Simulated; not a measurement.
# CsCd4As3, r2SCAN: a self-consistent calculation at fixed positions

Program: an electronic-structure code (development build), plane waves with its own PAW datasets. The cell matches entry 4326065 of the Crystallography Open Database, at 0.975 times its volume per atom.

## Input

Lengths are in Å, energies in eV and positions fractional. Keys for the starting density, mixing and convergence are left out.

```yaml
crystal:
  lattice:
    - [4.46050863, 0.0, 0.0]
    - [0.0, 4.46050863, 0.0]
    - [0.0, 0.0, 10.6947114]
  atoms:
    - { symbol: Cs, position: [0.0, 0.0, 0.5] }
    - { symbol: Cd, position: [0.0, 0.5, 0.16323] }
    - { symbol: Cd, position: [0.5, 0.0, 0.16323] }
    - { symbol: Cd, position: [0.0, 0.5, 0.83677] }
    - { symbol: Cd, position: [0.5, 0.0, 0.83677] }
    - { symbol: As, position: [0.5, 0.5, 0.3015] }
    - { symbol: As, position: [0.5, 0.5, 0.6985] }
    - { symbol: As, position: [0.0, 0.0, 0.0] }
kpoints:
  mp_grid: { grid: [4, 4, 2], shift: [0.0, 0.0, 0.0] }
magnetization:
  spin_polarized: false
scf:
  occupations: { method: fermi_dirac, width: 0.0226 }
  lower_state_search: "off"
hamiltonian:
  pseudopotentials: { kind: paw }
  xc: r2scan
basis:
  ecutwfc: 500
```

## Result

- Free energy: -53355.0920 eV per cell, -6669.3865 eV per atom (its zero depends on the PAW datasets)
- Energy extrapolated to zero smearing: -53355.0920 eV per cell
- Valence electrons: 134
- k-points at the start of the run: 12
- Spin: not polarised

Electrons near each atom are the smooth valence density's integral over a sphere (radii in Å: Cs 1.40, Cd 1.40, As 1.40). The spheres may overlap, only waves up to 11 Å⁻¹ are summed, and the values aren't ionic charges.

| Atom | Electrons |
|---|---|
| Cs 1 | 6.68 |
| Cd 2 | 18.75 |
| Cd 3 | 18.75 |
| Cd 4 | 18.75 |
| Cd 5 | 18.75 |
| As 6 | 14.12 |
| As 7 | 14.12 |
| As 8 | 14.18 |

Long-wave Fourier components of the smooth valence density, as its integral over the cell times exp(-iG·r), in electrons:

| h k l | d, Å | Re | Im |
|---|---|---|---|
| 0 0 1 | 10.695 | 37.1 | 0.00 |
| 0 0 2 | 5.347 | -33.8 | 0.00 |
| 0 1 0 | 4.460 | -7.30 | 0.00 |
| 1 0 0 | 4.460 | -7.30 | 0.00 |
| 0 1 1 | 4.117 | 14.9 | 0.00 |
| 0 1 -1 | 4.117 | 14.9 | 0.00 |
| 1 0 1 | 4.117 | 14.9 | 0.00 |
| 1 0 -1 | 4.117 | 14.9 | 0.00 |
| 0 0 3 | 3.565 | -33.7 | 0.00 |
| 0 1 2 | 3.425 | 32.3 | 0.00 |
| 0 1 -2 | 3.425 | 32.3 | 0.00 |
| 1 0 2 | 3.425 | 32.3 | 0.00 |
| 1 0 -2 | 3.425 | 32.3 | 0.00 |
| 1 1 0 | 3.154 | -20.9 | 0.00 |

This state isn't known to be the ground state.
